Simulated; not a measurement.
# Mo2As4, a composed functional: a self-consistent calculation at fixed positions

Program: an electronic-structure code (development build), plane waves with its own PAW datasets. The cell is a crystal's, with a point defect. It was generated, and needn't be a real material.

## Input

Lengths are in Å, energies in eV and positions fractional. Keys for the starting density, mixing and convergence are left out.

```yaml
crystal:
  lattice:
    - [-0.03045, 3.377748, -0.049704]
    - [4.574292, -1.730706, 0.095009]
    - [-0.874135, 1.797125, -6.521814]
  atoms:
    - { symbol: Mo, position: [0.809188, 0.399769, 0.690149] }
    - { symbol: As, position: [0.192904, 0.626557, 0.348671] }
    - { symbol: As, position: [0.174181, 0.298984, 0.962981] }
    - { symbol: As, position: [0.847263, 0.753302, 0.020923] }
    - { symbol: Mo, position: [0.579186, 0.787471, 0.574552] }
    - { symbol: As, position: [0.345582, 0.219202, 0.431711] }
kpoints:
  mp_grid: { grid: [4, 3, 2], shift: [0, 0, 0] }
magnetization:
  spin_polarized: false
scf:
  occupations: { method: fermi_dirac }
hamiltonian:
  pseudopotentials: { kind: paw }
  xc:
    exchange: pbe
    correlation: pbe
    exx: { coeff: 0.239, omega: 0.118 }
basis:
  ecutwfc: 420
```

## Result

The hybrid ran on the mesh above. Its free energy and density were then corrected to a 6×4×3 mesh, by adding the change that a PBE run showed between the two meshes.

- Free energy: -29339.9669 eV per cell, -4889.9945 eV per atom (its zero depends on the PAW datasets)
- Valence electrons: 88
- k-points at the start of the run: 14
- Spin: not polarised

Electrons near each atom are the smooth valence density's integral over a sphere (radii in Å: Mo 1.40, As 1.40). The spheres may overlap, only waves up to 11 Å⁻¹ are summed, and the values aren't ionic charges.

| Atom | Electrons |
|---|---|
| Mo 1 | 13.26 |
| As 2 | 14.89 |
| As 3 | 14.24 |
| As 4 | 14.14 |
| Mo 5 | 13.22 |
| As 6 | 14.56 |

Long-wave Fourier components of the smooth valence density, as its integral over the cell times exp(-iG·r), in electrons:

| h k l | d, Å | Re | Im |
|---|---|---|---|
| 0 0 1 | 6.481 | -8.90 | 1.49 |
| 0 1 0 | 4.510 | -15.8 | 1.32 |
| 0 1 -1 | 3.985 | -6.75 | 1.49 |
| 0 1 1 | 3.472 | 7.06 | -1.12 |
| 0 0 2 | 3.240 | 21.9 | 7.47 |
| 1 -1 1 | 3.143 | 13.5 | 0.04 |
| 1 0 0 | 3.075 | 4.19 | -7.42 |
| 1 0 1 | 3.043 | 2.04 | 5.93 |
| 1 -1 0 | 3.030 | 8.81 | 1.69 |
| 0 1 -2 | 2.835 | -3.72 | 3.75 |
| 1 -1 2 | 2.662 | 25.2 | 2.36 |
| 1 0 -1 | 2.572 | 30.2 | 6.80 |
| 1 0 2 | 2.517 | 24.4 | -2.22 |
| 1 -1 -1 | 2.467 | 14.0 | 0.29 |

This state isn't known to be the ground state.
